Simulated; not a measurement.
# Te4Br4Li4, a composed functional: a self-consistent calculation at fixed positions

Program: an electronic-structure code (development build), plane waves with its own PAW datasets. The cell is a known structure type with other elements put in, at an estimated volume. It was generated, and needn't be a real material.

## Input

Lengths are in Å, energies in eV and positions fractional. Keys for the starting density, mixing and convergence are left out.

```yaml
crystal:
  lattice:
    - [8.203442, 0.0, 0.0]
    - [0.0, 4.900868, 0.0]
    - [0.0, 0.0, 8.90932]
  atoms:
    - { symbol: Te, position: [0.2486, 0.25, 0.8934] }
    - { symbol: Te, position: [0.2514, 0.75, 0.3934] }
    - { symbol: Te, position: [0.7486, 0.25, 0.6066] }
    - { symbol: Te, position: [0.7514, 0.75, 0.1066] }
    - { symbol: Br, position: [0.0134, 0.25, 0.1947] }
    - { symbol: Br, position: [0.4866, 0.75, 0.6947] }
    - { symbol: Br, position: [0.5134, 0.25, 0.3053] }
    - { symbol: Br, position: [0.9866, 0.75, 0.8053] }
    - { symbol: Li, position: [0.1567, 0.25, 0.5751] }
    - { symbol: Li, position: [0.3433, 0.75, 0.0751] }
    - { symbol: Li, position: [0.6567, 0.25, 0.9249] }
    - { symbol: Li, position: [0.8433, 0.75, 0.4249] }
kpoints:
  mp_grid: { grid: [3, 4, 2], shift: [0.0, 0.0, 0.0] }
magnetization:
  spin_polarized: false
scf:
  occupations: { method: fermi_dirac }
  lower_state_search: "off"
hamiltonian:
  pseudopotentials: { kind: paw }
  xc: { exchange: slater, correlation: lyp }
basis:
  ecutwfc: 420
```

## Result

- Free energy: -38469.5171 eV per cell, -3205.7931 eV per atom (its zero depends on the PAW datasets)
- Energy extrapolated to zero smearing: -38469.3224 eV per cell
- Valence electrons: 104
- k-points at the start of the run: 12
- Spin: not polarised

Electrons near each atom are the smooth valence density's integral over a sphere (radii in Å: Te 1.40, Br 1.40, Li 1.40). The spheres may overlap, only waves up to 11 Å⁻¹ are summed, and the values aren't ionic charges.

| Atom | Electrons |
|---|---|
| Te 1 | 13.90 |
| Te 2 | 13.90 |
| Te 3 | 13.90 |
| Te 4 | 13.90 |
| Br 5 | 5.83 |
| Br 6 | 5.83 |
| Br 7 | 5.83 |
| Br 8 | 5.83 |
| Li 9 | 2.37 |
| Li 10 | 2.37 |
| Li 11 | 2.37 |
| Li 12 | 2.37 |

Long-wave Fourier components of the smooth valence density, as its integral over the cell times exp(-iG·r), in electrons:

| h k l | d, Å | Re | Im |
|---|---|---|---|
| 1 0 1 | 6.035 | 3.18 | 0.00 |
| 1 0 -1 | 6.035 | 3.18 | 0.00 |
| 0 0 2 | 4.455 | 1.76 | 0.00 |
| 0 1 1 | 4.294 | 16.5 | 0.00 |
| 0 1 -1 | 4.294 | -16.5 | 0.00 |
| 2 0 0 | 4.102 | -33.0 | 0.00 |
| 1 0 2 | 3.915 | 37.7 | 0.00 |
| 1 0 -2 | 3.915 | -37.7 | 0.00 |
| 1 1 1 | 3.804 | -29.5 | 0.00 |
| 1 1 -1 | 3.804 | -29.5 | 0.00 |
| 1 -1 1 | 3.804 | 29.5 | 0.00 |
| 1 -1 -1 | 3.804 | 29.5 | 0.00 |
| 2 0 1 | 3.726 | 1.45 | 0.00 |
| 2 0 -1 | 3.726 | -1.45 | 0.00 |

This state isn't known to be the ground state.
